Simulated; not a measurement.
# Cr2Pb2, r2SCAN: a self-consistent calculation at fixed positions

Program: an electronic-structure code (development build), plane waves with its own PAW datasets. The cell is a known structure type with other elements put in, then strained and with its atoms displaced. It was generated, and needn't be a real material.

## Input

Lengths are in Å, energies in eV and positions fractional. Keys for the starting density, mixing and convergence are left out.

```yaml
crystal:
  lattice:
    - [1.993973, 3.785263, 0.098191]
    - [-2.266001, 3.942319, 0.042567]
    - [0.07366, 0.107617, 5.379238]
  atoms:
    - { symbol: Cr, position: [0.02585, 0.987544, 0.026839] }
    - { symbol: Cr, position: [0.090522, 0.98096, 0.539127] }
    - { symbol: Pb, position: [0.329569, 0.374681, 0.218699] }
    - { symbol: Pb, position: [0.666615, 0.597651, 0.787236] }
kpoints:
  mp_grid: { grid: [5, 5, 4], shift: [0.0, 0.0, 0.5] }
magnetization:
  spin_polarized: false
scf:
  occupations: { method: fermi_dirac }
  lower_state_search: "off"
hamiltonian:
  pseudopotentials: { kind: paw }
  xc: r2scan
basis:
  ecutwfc: 500
```

## Result

- Free energy: -30601.5620 eV per cell, -7650.3905 eV per atom (its zero depends on the PAW datasets)
- Energy extrapolated to zero smearing: -30601.4395 eV per cell
- Valence electrons: 56
- k-points at the start of the run: 50
- Spin: not polarised

Electrons near each atom are the smooth valence density's integral over a sphere (radii in Å: Cr 1.40, Pb 1.40). The spheres may overlap, only waves up to 11 Å⁻¹ are summed, and the values aren't ionic charges.

| Atom | Electrons |
|---|---|
| Cr 1 | 13.41 |
| Cr 2 | 13.15 |
| Pb 3 | 12.21 |
| Pb 4 | 12.28 |

Long-wave Fourier components of the smooth valence density, as its integral over the cell times exp(-iG·r), in electrons:

| h k l | d, Å | Re | Im |
|---|---|---|---|
| 0 0 1 | 5.375 | 5.01 | 0.83 |
| 1 1 0 | 3.854 | 17.0 | -5.97 |
| 0 1 0 | 3.842 | 7.24 | 0.89 |
| 1 0 0 | 3.612 | 10.4 | -7.46 |
| 1 1 1 | 3.192 | 16.7 | 5.01 |
| 0 1 -1 | 3.135 | 7.62 | -0.34 |
| 0 1 1 | 3.116 | -12.2 | -0.48 |
| 1 1 -1 | 3.075 | -15.1 | 0.89 |
| 1 0 1 | 3.060 | -12.1 | 3.89 |
| 1 0 -1 | 2.940 | 11.4 | 3.28 |
| 0 0 2 | 2.687 | 3.48 | -6.45 |
| 1 2 0 | 2.273 | 22.7 | -0.95 |
| 1 1 2 | 2.247 | 17.1 | -8.67 |
| 0 1 -2 | 2.209 | 22.1 | 8.26 |

This state isn't known to be the ground state.
